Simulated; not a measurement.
# Ti2Te4, LDA +U: a self-consistent calculation at fixed positions

Program: an electronic-structure code (development build), plane waves with its own PAW datasets. The cell matches entry 1010277 of the Crystallography Open Database, at 0.972 times its volume per atom.

## Input

Lengths are in Å, energies in eV and positions fractional. Keys for the starting density, mixing and convergence are left out.

```yaml
crystal:
  lattice:
    - [7.47630369, 0.0, 0.0]
    - [-1.86907592, 3.23733459, 0.0]
    - [0.0, 0.0, 6.47688789]
  atoms:
    - { symbol: Ti, position: [0.0, 0.0, 0.0], spin: 1, spin_axis: [0.44721, 0.0, 0.89443] }
    - { symbol: Ti, position: [0.5, 0.0, 0.0], spin: 1, spin_axis: [0.44721, 0.0, -0.89443] }
    - { symbol: Te, position: [0.16665, 0.6667, 0.25] }
    - { symbol: Te, position: [0.66665, 0.6667, 0.25] }
    - { symbol: Te, position: [0.33335, 0.3333, 0.75] }
    - { symbol: Te, position: [0.83335, 0.3333, 0.75] }
kpoints:
  mp_grid: { grid: [3, 6, 3], shift: [0.5, 0.0, 0.0] }
magnetization:
  noncollinear: true
  spin_orbit: false
scf:
  occupations: { method: fermi_dirac }
hamiltonian:
  pseudopotentials: { kind: paw }
  xc: lda
  hubbard:
    projectors: all-electron-ortho-atomic
    sites: [{ species: Ti, l: d, u_eff: 3.33 }]
basis:
  ecutwfc: 420
```

## Result

- Free energy: -32207.1912 eV per cell, -5367.8652 eV per atom (its zero depends on the PAW datasets)
- Energy extrapolated to zero smearing: -32207.1570 eV per cell
- Valence electrons: 88
- k-points at the start of the run: 28
- Spin: spinor wavefunctions, with every site's spin moment under 0.01 μB

Electrons near each atom are the smooth valence density's integral over a sphere (radii in Å: Ti 1.40, Te 1.40). The spheres may overlap, only waves up to 11 Å⁻¹ are summed, and the values aren't ionic charges.

| Atom | Electrons |
|---|---|
| Ti 1 | 10.96 |
| Ti 2 | 10.96 |
| Te 3 | 14.24 |
| Te 4 | 14.24 |
| Te 5 | 14.24 |
| Te 6 | 14.24 |

Eigenvalues of the Hubbard occupation matrices (spin and orbital together):

- Ti 1 3d: 0.14 0.14 0.19 0.19 0.19 0.19 0.45 0.45 0.45 0.45
- Ti 2 3d: 0.14 0.14 0.19 0.19 0.19 0.19 0.45 0.45 0.45 0.45

Long-wave Fourier components of the smooth valence density, as its integral over the cell times exp(-iG·r), in electrons:

| h k l | d, Å | Re | Im |
|---|---|---|---|
| 0 0 1 | 6.477 | 21.0 | 0.00 |
| 0 0 2 | 3.238 | -24.8 | 0.00 |
| 0 1 0 | 3.237 | -4.72 | 0.00 |
| 2 0 0 | 3.237 | -4.71 | 0.00 |
| 2 -1 0 | 3.237 | -4.74 | 0.00 |
| 0 1 1 | 2.896 | 45.6 | 0.00 |
| 0 1 -1 | 2.896 | -17.6 | 0.00 |
| 2 0 1 | 2.896 | -17.6 | 0.00 |
| 2 0 -1 | 2.896 | 45.6 | 0.00 |
| 2 -1 1 | 2.896 | 45.6 | 0.00 |
| 2 -1 -1 | 2.896 | -17.6 | 0.00 |
| 0 1 2 | 2.289 | 25.5 | 0.00 |
| 0 1 -2 | 2.289 | 25.3 | 0.00 |
| 2 0 2 | 2.289 | 25.3 | 0.00 |

This state isn't known to be the ground state.
